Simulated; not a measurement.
# Zr2Zn4, a composed functional: a self-consistent calculation at fixed positions

Program: an electronic-structure code (development build), plane waves with its own PAW datasets. The cell is a slab in vacuum. It was generated, and needn't be a real material.

## Input

Lengths are in Å, energies in eV and positions fractional. Keys for the starting density, mixing and convergence are left out.

```yaml
crystal:
  lattice:
    - [5.265798, 0.0, 0.0]
    - [2.633834, 4.560667, 0.0]
    - [0.0, 0.0, 19.68704718]
  atoms:
    - { symbol: Zr, position: [0.176199, 0.184653, 0.51614496] }
    - { symbol: Zr, position: [0.544391, 0.515719, 0.56824404] }
    - { symbol: Zn, position: [0.69068, 0.690272, 0.43175596] }
    - { symbol: Zn, position: [0.858039, 0.858337, 0.54427127] }
    - { symbol: Zn, position: [0.705942, 0.182765, 0.43300435] }
    - { symbol: Zn, position: [0.186335, 0.679625, 0.43411713] }
kpoints:
  mp_grid: { grid: [4, 4, 1], shift: [0.0, 0.0, 0.0] }
magnetization:
  spin_polarized: false
scf:
  occupations: { method: fermi_dirac }
  lower_state_search: "off"
hamiltonian:
  pseudopotentials: { kind: paw }
  xc: { exchange: { pbe: 0.46, slater: 0.54 }, correlation: pbesol }
efield:
  axis: 3
  dipole_correction: true
  amplitude: 0.189
basis:
  ecutwfc: 420
```

## Result

- Free energy: -21284.9199 eV per cell, -3547.4867 eV per atom (its zero depends on the PAW datasets)
- Energy extrapolated to zero smearing: -21284.7982 eV per cell
- Valence electrons: 72
- k-points at the start of the run: 10
- Spin: not polarised

Electrons near each atom are the smooth valence density's integral over a sphere (radii in Å: Zr 1.40, Zn 1.40). The spheres may overlap, only waves up to 11 Å⁻¹ are summed, and the values aren't ionic charges.

| Atom | Electrons |
|---|---|
| Zr 1 | 9.91 |
| Zr 2 | 9.91 |
| Zn 3 | 11.22 |
| Zn 4 | 11.25 |
| Zn 5 | 11.24 |
| Zn 6 | 11.24 |

Long-wave Fourier components of the smooth valence density, as the integral over the cell of the density times exp(-iG·r), in electrons:

| h k l | d, Å | Re | Im |
|---|---|---|---|
| 0 0 1 | 19.687 | -66.3 | -5.30 |
| 0 0 2 | 9.844 | 51.0 | 9.16 |
| 0 0 3 | 6.562 | -30.0 | -10.5 |
| 0 0 4 | 4.922 | 8.20 | 9.03 |
| 1 1 0 | 4.561 | 7.18 | 7.44 |
| 0 1 0 | 4.561 | -2.36 | 10.2 |
| 1 0 0 | 4.560 | -0.28 | 12.4 |
| 1 1 1 | 4.443 | -4.07 | -7.52 |
| 1 1 -1 | 4.443 | -7.99 | -6.05 |
| 0 1 1 | 4.443 | 3.60 | -8.71 |
| 0 1 -1 | 4.443 | -0.46 | -9.31 |
| 1 0 1 | 4.442 | 1.37 | -11.0 |
| 1 0 -1 | 4.442 | -2.09 | -10.9 |
| 1 1 2 | 4.138 | -0.41 | 6.50 |

This state isn't known to be the ground state.
